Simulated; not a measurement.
# NbRu3, PBE: a self-consistent calculation at fixed positions

Program: an electronic-structure code (development build), plane waves with its own PAW datasets. The cell is a crystal's, with a point defect. It was generated, and needn't be a real material.

## Input

Lengths are in Å, energies in eV and positions fractional. Keys for the starting density, mixing and convergence are left out.

```yaml
crystal:
  lattice:
    - [3.884794, -0.00067, 0.004099]
    - [-0.00067, 3.873486, 0.000914]
    - [0.004099, 0.000914, 3.873863]
  atoms:
    - { symbol: Nb, position: [0.003684, 0.952207, 0.946005] }
    - { symbol: Ru, position: [0.979594, 0.497277, 0.48912] }
    - { symbol: Ru, position: [0.48706, 0.964966, 0.495024] }
    - { symbol: Ru, position: [0.465144, 0.512199, 0.959551] }
kpoints:
  mp_grid: { grid: [5, 5, 5], shift: [0.5, 0.5, 0.5] }
magnetization:
  spin_polarized: false
scf:
  occupations: { method: fermi_dirac }
  lower_state_search: "off"
hamiltonian:
  pseudopotentials: { kind: paw }
  xc: pbe
basis:
  ecutwfc: 420
```

## Result

- Free energy: -22188.3776 eV per cell, -5547.0944 eV per atom (its zero depends on the PAW datasets)
- Energy extrapolated to zero smearing: -22188.3023 eV per cell
- Valence electrons: 61
- k-points at the start of the run: 63
- Spin: not polarised

Electrons near each atom are the smooth valence density's integral over a sphere (radii in Å: Nb 1.40, Ru 1.40). The spheres may overlap, only waves up to 11 Å⁻¹ are summed, and the values aren't ionic charges.

| Atom | Electrons |
|---|---|
| Nb 1 | 11.75 |
| Ru 2 | 15.44 |
| Ru 3 | 15.45 |
| Ru 4 | 15.48 |

Long-wave Fourier components of the smooth valence density, as its integral over the cell times exp(-iG·r), in electrons:

| h k l | d, Å | Re | Im |
|---|---|---|---|
| 1 0 0 | 3.885 | -2.84 | -2.22 |
| 0 0 1 | 3.874 | -3.91 | 4.69 |
| 0 1 0 | 3.873 | -3.71 | 5.85 |
| 1 0 1 | 2.746 | -1.97 | -2.88 |
| 1 -1 0 | 2.743 | -3.32 | 0.86 |
| 1 1 0 | 2.743 | -2.59 | -0.97 |
| 1 0 -1 | 2.740 | -3.15 | -1.98 |
| 0 1 1 | 2.740 | -3.60 | 0.68 |
| 0 1 -1 | 2.739 | -2.13 | 0.53 |
| 1 1 1 | 2.240 | 23.2 | 8.95 |
| 1 -1 1 | 2.240 | 23.9 | 4.14 |
| 1 -1 -1 | 2.238 | 23.9 | -3.34 |
| 1 1 -1 | 2.236 | 24.7 | 1.31 |
| 2 0 0 | 1.942 | 19.0 | 4.42 |

This state isn't known to be the ground state.
